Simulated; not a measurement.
# CdHg, PBE with spin-orbit coupling: a self-consistent calculation at fixed positions

Program: an electronic-structure code (development build), plane waves with its own PAW datasets. The cell is a known structure type with other elements put in, at an estimated volume. It was generated, and needn't be a real material.

## Input

Lengths are in Å, energies in eV and positions fractional. Keys for the starting density, mixing and convergence are left out.

```yaml
crystal:
  lattice:
    - [3.597394, 0.0, 0.0]
    - [0.0, 3.597394, 0.0]
    - [0.0, 0.0, 3.597394]
  atoms:
    - { symbol: Cd, position: [0.0, 0.0, 0.0] }
    - { symbol: Hg, position: [0.5, 0.5, 0.5] }
kpoints:
  mp_grid: { grid: [5, 5, 5], shift: [0.5, 0.5, 0.5] }
magnetization:
  noncollinear: true
  spin_orbit: true
scf:
  occupations: { method: cold, width: 0.1157 }
hamiltonian:
  pseudopotentials: { kind: paw_fr }
  xc: pbe
basis:
  ecutwfc: 420
```

## Result

- Free energy: -22111.0602 eV per cell, -11055.5301 eV per atom (its zero depends on the PAW datasets)
- Energy extrapolated to zero smearing: -22111.0561 eV per cell
- Valence electrons: 40
- k-points at the start of the run: 10
- Spin: spinor wavefunctions, with every site's spin moment under 0.01 μB

Electrons near each atom are the smooth valence density's integral over a sphere (radii in Å: Cd 1.40, Hg 1.40). The spheres may overlap, only waves up to 11 Å⁻¹ are summed, and the values aren't ionic charges.

| Atom | Electrons |
|---|---|
| Cd 1 | 18.64 |
| Hg 2 | 18.57 |

Long-wave Fourier components of the smooth valence density, as the integral over the cell of the density times exp(-iG·r), in electrons:

| h k l | d, Å | Re | Im |
|---|---|---|---|
| 0 0 1 | 3.597 | 0.69 | 0.00 |
| 0 1 0 | 3.597 | 0.69 | 0.00 |
| 1 0 0 | 3.597 | 0.69 | 0.00 |
| 0 1 1 | 2.544 | 22.5 | 0.00 |
| 0 1 -1 | 2.544 | 22.5 | 0.00 |
| 1 0 1 | 2.544 | 22.5 | 0.00 |
| 1 0 -1 | 2.544 | 22.5 | 0.00 |
| 1 1 0 | 2.544 | 22.5 | 0.00 |
| 1 -1 0 | 2.544 | 22.5 | 0.00 |
| 1 1 1 | 2.077 | 1.49 | 0.00 |
| 1 1 -1 | 2.077 | 1.49 | 0.00 |
| 1 -1 1 | 2.077 | 1.49 | 0.00 |
| 1 -1 -1 | 2.077 | 1.49 | 0.00 |
| 0 0 2 | 1.799 | 14.5 | 0.00 |

This state isn't known to be the ground state.
